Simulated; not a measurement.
# La2GeMgO6, a composed functional: a self-consistent calculation at fixed positions

Program: an electronic-structure code (development build), plane waves with its own PAW datasets. The cell matches entry 7117794 of the Crystallography Open Database, at 1.033 times its volume per atom.

## Input

Lengths are in Å, energies in eV and positions fractional. Keys for the starting density, mixing and convergence are left out.

```yaml
crystal:
  lattice:
    - [2.786376, 1.608713, 4.491733]
    - [-2.786376, 1.608713, 4.491733]
    - [0.0, -3.217426, 4.491733]
  atoms:
    - { symbol: La, position: [0.752, 0.752, 0.752] }
    - { symbol: Ge, position: [0.503, 0.503, 0.503] }
    - { symbol: Mg, position: [0.0, 0.0, 0.0] }
    - { symbol: O, position: [0.69, 0.255, 0.789] }
    - { symbol: O, position: [0.789, 0.69, 0.255] }
    - { symbol: O, position: [0.255, 0.789, 0.69] }
    - { symbol: O, position: [0.208, 0.324, 0.735] }
    - { symbol: O, position: [0.735, 0.208, 0.324] }
    - { symbol: O, position: [0.324, 0.735, 0.208] }
    - { symbol: La, position: [0.248, 0.248, 0.248] }
kpoints:
  mp_grid: { grid: [4, 4, 4], shift: [0.0, 0.0, 0.0] }
magnetization:
  spin_polarized: false
scf:
  occupations: { method: fermi_dirac }
  lower_state_search: "off"
hamiltonian:
  pseudopotentials: { kind: paw }
  xc: { exchange: r2scan, correlation: pbesol }
basis:
  ecutwfc: 500
```

## Result

- Free energy: -22222.0472 eV per cell, -2222.2047 eV per atom (its zero depends on the PAW datasets)
- Energy extrapolated to zero smearing: -22222.0472 eV per cell
- Valence electrons: 82
- k-points at the start of the run: 14
- Spin: not polarised

Electrons near each atom are the smooth valence density's integral over a sphere (radii in Å: La 1.40, Ge 1.40, Mg 1.40, O 0.95). The spheres may overlap, only waves up to 11 Å⁻¹ are summed, and the values aren't ionic charges.

| Atom | Electrons |
|---|---|
| La 1 | 8.11 |
| Ge 2 | 14.69 |
| Mg 3 | 9.66 |
| O 4 | 5.81 |
| O 5 | 5.81 |
| O 6 | 5.81 |
| O 7 | 5.80 |
| O 8 | 5.80 |
| O 9 | 5.80 |
| La 10 | 8.08 |

Long-wave Fourier components of the smooth valence density, as its integral over the cell times exp(-iG·r), in electrons:

| h k l | d, Å | Re | Im |
|---|---|---|---|
| 0 0 1 | 4.543 | -5.30 | 0.42 |
| 0 1 0 | 4.543 | -5.30 | 0.42 |
| 1 0 0 | 4.543 | -5.30 | 0.42 |
| 1 1 1 | 4.492 | -6.92 | 0.62 |
| 0 1 1 | 3.924 | 16.5 | 0.24 |
| 1 0 1 | 3.924 | 16.5 | 0.24 |
| 1 1 0 | 3.924 | 16.5 | 0.24 |
| 0 1 -1 | 2.786 | 13.5 | 0.76 |
| 1 0 -1 | 2.786 | 13.5 | -0.76 |
| 1 -1 0 | 2.786 | 13.5 | 0.76 |
| 1 1 2 | 2.762 | 15.3 | -0.14 |
| 1 2 1 | 2.762 | 15.3 | -0.14 |
| 2 1 1 | 2.762 | 15.3 | -0.14 |
| 1 1 -1 | 2.375 | -0.85 | -0.48 |

This state isn't known to be the ground state.
